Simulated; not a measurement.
# Yb2Au2Sb2, r2SCAN: a self-consistent calculation at fixed positions

Program: an electronic-structure code (development build), plane waves with its own PAW datasets. The cell is strained, with displaced atoms. It was generated, and needn't be a real material.

## Input

Lengths are in Å, energies in eV and positions fractional. Keys for the starting density, mixing and convergence are left out.

```yaml
crystal:
  lattice:
    - [4.539207, 0.035606, 0.002625]
    - [-2.238768, 3.860424, -0.046792]
    - [0.004714, -0.094308, 8.234462]
  atoms:
    - { symbol: Yb, position: [0.998735, 0.999937, 0.252701] }
    - { symbol: Yb, position: [0.005044, 0.010127, 0.752719] }
    - { symbol: Au, position: [0.32835, 0.667188, 0.041773] }
    - { symbol: Au, position: [0.659824, 0.3172, 0.539344] }
    - { symbol: Sb, position: [0.318685, 0.671921, 0.479409] }
    - { symbol: Sb, position: [0.674753, 0.340061, 0.981363] }
kpoints:
  mp_grid: { grid: [5, 5, 3], shift: [0.0, 0.5, 0.0] }
magnetization:
  spin_polarized: false
scf:
  occupations: { method: gaussian, width: 0.2897 }
  lower_state_search: standard
hamiltonian:
  pseudopotentials: { kind: paw }
  xc: r2scan
basis:
  ecutwfc: 500
```

## Result

- Free energy: -66942.1591 eV per cell, -11157.0265 eV per atom (its zero depends on the PAW datasets)
- Energy extrapolated to zero smearing: -66942.0784 eV per cell
- Valence electrons: 116
- k-points at the start of the run: 38
- Spin: not polarised

Electrons near each atom are the smooth valence density's integral over a sphere (radii in Å: Yb 1.40, Au 1.40, Sb 1.40). The spheres may overlap, only waves up to 11 Å⁻¹ are summed, and the values aren't ionic charges.

| Atom | Electrons |
|---|---|
| Yb 1 | 22.02 |
| Yb 2 | 22.01 |
| Au 3 | 18.05 |
| Au 4 | 18.06 |
| Sb 5 | 13.35 |
| Sb 6 | 13.34 |

Long-wave Fourier components of the smooth valence density, as the integral over the cell of the density times exp(-iG·r), in electrons:

| h k l | d, Å | Re | Im |
|---|---|---|---|
| 0 0 1 | 8.233 | -0.04 | -0.43 |
| 0 0 2 | 4.116 | 8.54 | -7.54 |
| 1 0 0 | 3.944 | 13.8 | -1.19 |
| 1 -1 0 | 3.890 | 10.2 | 0.23 |
| 0 1 0 | 3.877 | 13.7 | -1.42 |
| 1 0 -1 | 3.572 | 7.91 | -4.15 |
| 1 0 1 | 3.543 | -6.92 | -4.38 |
| 0 1 -1 | 3.539 | -11.1 | 5.34 |
| 1 -1 1 | 3.535 | 8.57 | 5.34 |
| 1 -1 -1 | 3.500 | -6.03 | 4.88 |
| 0 1 1 | 3.477 | 7.48 | 5.94 |
| 1 0 -2 | 2.863 | -48.9 | -4.71 |
| 0 1 -2 | 2.856 | -48.9 | -3.24 |
| 1 -1 2 | 2.846 | -51.2 | 3.40 |

This state isn't known to be the ground state.
